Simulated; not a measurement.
# C8H8, r2SCAN: a self-consistent calculation at fixed positions

Program: an electronic-structure code (development build), plane waves with its own PAW datasets. The cell is strained, with displaced atoms. It was generated, and needn't be a real material.

## Input

Lengths are in Å, energies in eV and positions fractional. Keys for the starting density, mixing and convergence are left out.

```yaml
crystal:
  lattice:
    - [4.152775, 2.229345, 2.720663]
    - [-4.140015, 2.289743, 2.647971]
    - [0.058687, -4.585564, 2.74289]
  atoms:
    - { symbol: C, position: [0.44078, 0.433965, 0.430683] }
    - { symbol: C, position: [0.569735, 0.550608, 0.5544] }
    - { symbol: C, position: [0.018351, 0.831479, 0.159669] }
    - { symbol: C, position: [0.159863, 0.000111, 0.838777] }
    - { symbol: C, position: [0.817722, 0.164526, 0.991121] }
    - { symbol: C, position: [0.009155, 0.191815, 0.818716] }
    - { symbol: C, position: [0.83578, 0.001637, 0.168137] }
    - { symbol: C, position: [0.151517, 0.822345, 0.994582] }
    - { symbol: H, position: [0.00192, 0.713569, 0.294699] }
    - { symbol: H, position: [0.282123, 0.003052, 0.700019] }
    - { symbol: H, position: [0.701829, 0.288225, 0.99101] }
    - { symbol: H, position: [0.999239, 0.289535, 0.709225] }
    - { symbol: H, position: [0.701199, 0.994563, 0.287061] }
    - { symbol: H, position: [0.305243, 0.700928, 0.995344] }
    - { symbol: H, position: [0.30408, 0.294578, 0.297561] }
    - { symbol: H, position: [0.703046, 0.694371, 0.695672] }
kpoints:
  mp_grid: { grid: [4, 4, 4], shift: [0.0, 0.5, 0.5] }
magnetization:
  spin_polarized: false
scf:
  occupations: { method: fermi_dirac }
  lower_state_search: "off"
hamiltonian:
  pseudopotentials: { kind: paw }
  xc: r2scan
basis:
  ecutwfc: 500
```

## Result

- Free energy: -2131.6040 eV per cell, -133.2253 eV per atom (its zero depends on the PAW datasets)
- Energy extrapolated to zero smearing: -2131.6040 eV per cell
- Valence electrons: 40
- k-points at the start of the run: 32
- Spin: not polarised

Electrons near each atom are the smooth valence density's integral over a sphere (radii in Å: C 1.06, H 0.66). The spheres may overlap, only waves up to 11 Å⁻¹ are summed, and the values aren't ionic charges.

| Atom | Electrons |
|---|---|
| C 1 | 5.12 |
| C 2 | 5.09 |
| C 3 | 5.12 |
| C 4 | 4.79 |
| C 5 | 4.75 |
| C 6 | 4.81 |
| C 7 | 4.71 |
| C 8 | 5.20 |
| H 9 | 0.97 |
| H 10 | 0.96 |
| H 11 | 1.01 |
| H 12 | 1.27 |
| H 13 | 0.99 |
| H 14 | 0.81 |
| H 15 | 0.81 |
| H 16 | 0.78 |

Long-wave Fourier components of the smooth valence density, as the integral over the cell of the density times exp(-iG·r), in electrons:

| h k l | d, Å | Re | Im |
|---|---|---|---|
| 1 0 0 | 5.335 | 7.52 | -0.01 |
| 0 1 0 | 5.297 | 6.73 | -0.46 |
| 0 0 1 | 5.274 | 7.29 | 0.20 |
| 1 -1 0 | 4.146 | 7.91 | -0.66 |
| 0 1 -1 | 4.022 | 7.53 | 0.54 |
| 1 0 -1 | 3.973 | 8.34 | -0.91 |
| 1 0 1 | 3.562 | 14.2 | 0.45 |
| 0 1 1 | 3.505 | 14.5 | 0.41 |
| 1 1 0 | 3.463 | 14.2 | 0.44 |
| 1 -1 1 | 3.296 | -7.05 | -0.15 |
| 1 -1 -1 | 3.224 | -6.22 | 0.21 |
| 1 1 -1 | 3.134 | -6.28 | 1.15 |
| 1 1 1 | 2.703 | 15.1 | 0.40 |
| 2 0 0 | 2.668 | 1.46 | -1.45 |

This state isn't known to be the ground state.
